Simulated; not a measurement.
# Sm2Au5, PBE: a self-consistent calculation at fixed positions

Program: an electronic-structure code (development build), plane waves with its own PAW datasets. The cell is a crystal's, with a point defect. It was generated, and needn't be a real material.

## Input

Lengths are in Å, energies in eV and positions fractional. Keys for the starting density, mixing and convergence are left out.

```yaml
crystal:
  lattice:
    - [6.556796, 0.054598, 0.031503]
    - [0.042385, 4.916266, 0.014181]
    - [0.024958, 0.014472, 5.137928]
  atoms:
    - { symbol: Sm, position: [0.974295, 0.986458, 0.627534] }
    - { symbol: Sm, position: [0.497334, 0.477197, 0.384436] }
    - { symbol: Au, position: [0.459252, 0.02916, 0.697602] }
    - { symbol: Au, position: [0.197744, 0.010897, 0.167743] }
    - { symbol: Au, position: [0.761674, 0.000198, 0.192029] }
    - { symbol: Au, position: [0.748719, 0.482506, 0.871689] }
    - { symbol: Au, position: [0.252358, 0.495602, 0.817121] }
kpoints:
  mp_grid: { grid: [3, 4, 4], shift: [0.0, 0.5, 0.5] }
magnetization:
  spin_polarized: false
scf:
  occupations: { method: fermi_dirac }
  lower_state_search: "off"
hamiltonian:
  pseudopotentials: { kind: paw }
  xc: pbe
basis:
  ecutwfc: 420
```

## Result

- Free energy: -82229.8648 eV per cell, -11747.1235 eV per atom (its zero depends on the PAW datasets)
- Energy extrapolated to zero smearing: -82229.0180 eV per cell
- Valence electrons: 127
- k-points at the start of the run: 24
- Spin: not polarised

Electrons near each atom are the smooth valence density's integral over a sphere (radii in Å: Sm 1.40, Au 1.40). The spheres may overlap, only waves up to 11 Å⁻¹ are summed, and the values aren't ionic charges.

| Atom | Electrons |
|---|---|
| Sm 1 | 13.77 |
| Sm 2 | 13.75 |
| Au 3 | 17.87 |
| Au 4 | 17.83 |
| Au 5 | 17.89 |
| Au 6 | 17.81 |
| Au 7 | 17.87 |

Long-wave Fourier components of the smooth valence density, as its integral over the cell times exp(-iG·r), in electrons:

| h k l | d, Å | Re | Im |
|---|---|---|---|
| 1 0 0 | 6.556 | -10.3 | -1.49 |
| 0 0 1 | 5.138 | 7.90 | 13.1 |
| 0 1 0 | 4.916 | 15.6 | -6.82 |
| 1 0 1 | 4.063 | 14.2 | -0.92 |
| 1 0 -1 | 4.025 | 1.41 | 6.07 |
| 1 1 0 | 3.965 | 13.2 | 3.87 |
| 1 -1 0 | 3.901 | 14.1 | -5.45 |
| 0 1 1 | 3.562 | -5.86 | -20.1 |
| 0 1 -1 | 3.542 | -8.47 | 19.4 |
| 2 0 0 | 3.278 | -18.3 | 3.75 |
| 1 1 1 | 3.155 | -7.14 | -21.1 |
| 1 1 -1 | 3.123 | -4.92 | 6.45 |
| 1 -1 1 | 3.109 | -4.50 | -17.7 |
| 1 -1 -1 | 3.105 | -10.2 | 12.5 |

This state isn't known to be the ground state.
